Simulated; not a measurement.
# La2Ta2F8, revPBE: a self-consistent calculation at fixed positions

Program: an electronic-structure code (development build), plane waves with its own PAW datasets. The cell is a known structure type with other elements put in, at an estimated volume. It was generated, and needn't be a real material.

## Input

Lengths are in Å, energies in eV and positions fractional. Keys for the starting density, mixing and convergence are left out.

```yaml
crystal:
  lattice:
    - [4.144801, 0.0, 0.0]
    - [2.072401, -7.723072, 0.0]
    - [0.0, 0.0, -5.94903]
  atoms:
    - { symbol: La, position: [0.16938, 0.66124, 0.8223] }
    - { symbol: La, position: [0.83062, 0.33876, 0.3223] }
    - { symbol: Ta, position: [0.41465, 0.1707, 0.7843] }
    - { symbol: Ta, position: [0.58535, 0.8293, 0.2843] }
    - { symbol: F, position: [0.30308, 0.39384, 0.5767] }
    - { symbol: F, position: [0.69692, 0.60616, 0.0767] }
    - { symbol: F, position: [0.3365, 0.327, 0.0482] }
    - { symbol: F, position: [0.6635, 0.673, 0.5482] }
    - { symbol: F, position: [0.46984, 0.06032, 0.4419] }
    - { symbol: F, position: [0.53016, 0.93968, 0.9419] }
    - { symbol: F, position: [0.91465, 0.1707, 0.75] }
    - { symbol: F, position: [0.08535, 0.8293, 0.25] }
kpoints:
  mp_grid: { grid: [5, 3, 3], shift: [0.5, 0.5, 0.0] }
magnetization:
  spin_polarized: false
scf:
  occupations: { method: cold, width: 0.0229 }
  lower_state_search: "off"
hamiltonian:
  pseudopotentials: { kind: paw }
  xc: revpbe
basis:
  ecutwfc: 420
```

## Result

- Free energy: -38877.7013 eV per cell, -3239.8084 eV per atom (its zero depends on the PAW datasets)
- Energy extrapolated to zero smearing: -38877.7014 eV per cell
- Valence electrons: 104
- k-points at the start of the run: 16
- Spin: not polarised

Electrons near each atom are the smooth valence density's integral over a sphere (radii in Å: La 1.40, Ta 1.40, F 0.96). The spheres may overlap, only waves up to 11 Å⁻¹ are summed, and the values aren't ionic charges.

| Atom | Electrons |
|---|---|
| La 1 | 8.23 |
| La 2 | 8.23 |
| Ta 3 | 11.54 |
| Ta 4 | 11.54 |
| F 5 | 6.76 |
| F 6 | 6.76 |
| F 7 | 6.77 |
| F 8 | 6.77 |
| F 9 | 6.77 |
| F 10 | 6.77 |
| F 11 | 6.76 |
| F 12 | 6.76 |

Long-wave Fourier components of the smooth valence density, as its integral over the cell times exp(-iG·r), in electrons:

| h k l | d, Å | Re | Im |
|---|---|---|---|
| 0 1 0 | 7.723 | 3.44 | 0.00 |
| 0 1 1 | 4.713 | 15.5 | 2.11 |
| 0 1 -1 | 4.713 | -15.5 | 2.11 |
| 1 0 0 | 4.003 | -20.5 | 0.00 |
| 1 1 0 | 4.003 | -20.5 | 0.00 |
| 0 2 0 | 3.861 | -15.8 | 0.00 |
| 1 1 1 | 3.321 | -10.2 | 2.98 |
| 1 1 -1 | 3.321 | 10.2 | 2.98 |
| 1 0 1 | 3.321 | 10.2 | -2.98 |
| 1 0 -1 | 3.321 | -10.2 | -2.98 |
| 0 2 1 | 3.239 | 23.4 | 0.05 |
| 0 2 -1 | 3.239 | -23.4 | 0.05 |
| 1 2 0 | 3.229 | 2.29 | 0.00 |
| 1 -1 0 | 3.229 | 2.29 | 0.00 |

This state isn't known to be the ground state.
